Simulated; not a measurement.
# WBa2ZnO6, a composed functional: a self-consistent calculation at fixed positions

Program: an electronic-structure code (development build), plane waves with its own PAW datasets. The cell is a slab in vacuum. It was generated, and needn't be a real material.

## Input

Lengths are in Å, energies in eV and positions fractional. Keys for the starting density, mixing and convergence are left out.

```yaml
crystal:
  lattice:
    - [5.6669, 0.0, 0.0]
    - [-2.794197, 5.009132, 0.0]
    - [0.0, 0.0, 16.930677]
  atoms:
    - { symbol: W, position: [0.956325, 0.01784, 0.030701] }
    - { symbol: Ba, position: [0.626031, 0.341311, 0.0988] }
    - { symbol: Ba, position: [0.936096, 0.015468, 0.231167] }
    - { symbol: Zn, position: [0.329015, 0.715944, 0.163467] }
    - { symbol: O, position: [0.152102, 0.917566, 0.096819] }
    - { symbol: O, position: [0.934523, 0.53247, 0.242181] }
    - { symbol: O, position: [0.462804, 0.523175, 0.240213] }
    - { symbol: O, position: [0.66745, 0.884854, 0.094226] }
    - { symbol: O, position: [0.122847, 0.335209, 0.096201] }
    - { symbol: O, position: [0.478945, 0.062308, 0.243213] }
kpoints:
  mp_grid: { grid: [4, 4, 1], shift: [0.0, 0.0, 0.0] }
magnetization:
  spin_polarized: false
scf:
  occupations: { method: fermi_dirac }
  lower_state_search: "off"
hamiltonian:
  pseudopotentials: { kind: paw }
  xc: { exchange: { b88: 0.37, pbe: 0.63 }, correlation: lyp }
basis:
  ecutwfc: 420
```

## Result

- Free energy: -29022.9804 eV per cell, -2902.2980 eV per atom (its zero depends on the PAW datasets)
- Energy extrapolated to zero smearing: -29022.7872 eV per cell
- Valence electrons: 82
- k-points at the start of the run: 10
- Spin: not polarised

Electrons near each atom are the smooth valence density's integral over a sphere (radii in Å: W 1.40, Ba 1.40, Zn 1.40, O 0.95). The spheres may overlap, only waves up to 11 Å⁻¹ are summed, and the values aren't ionic charges.

| Atom | Electrons |
|---|---|
| W 1 | 13.06 |
| Ba 2 | 7.40 |
| Ba 3 | 7.39 |
| Zn 4 | 11.34 |
| O 5 | 5.72 |
| O 6 | 5.34 |
| O 7 | 5.39 |
| O 8 | 5.80 |
| O 9 | 5.65 |
| O 10 | 5.38 |

Long-wave Fourier components of the smooth valence density, as its integral over the cell times exp(-iG·r), in electrons:

| h k l | d, Å | Re | Im |
|---|---|---|---|
| 0 0 1 | 16.931 | 43.9 | -55.9 |
| 0 0 2 | 8.465 | -10.6 | -42.7 |
| 0 0 3 | 5.644 | -12.2 | -6.34 |
| 0 1 0 | 5.009 | 11.5 | 4.24 |
| 1 0 0 | 4.949 | 5.29 | -2.51 |
| 1 -1 0 | 4.916 | 4.89 | 8.75 |
| 0 1 1 | 4.803 | 16.9 | -0.86 |
| 0 1 -1 | 4.803 | 6.40 | 2.91 |
| 1 0 1 | 4.750 | 3.81 | 1.54 |
| 1 0 -1 | 4.750 | 11.8 | -3.27 |
| 1 -1 1 | 4.721 | 12.0 | 9.61 |
| 1 -1 -1 | 4.721 | 2.57 | 4.22 |
| 0 1 2 | 4.311 | 15.9 | -10.6 |
| 0 1 -2 | 4.311 | 6.30 | -0.61 |

This state isn't known to be the ground state.
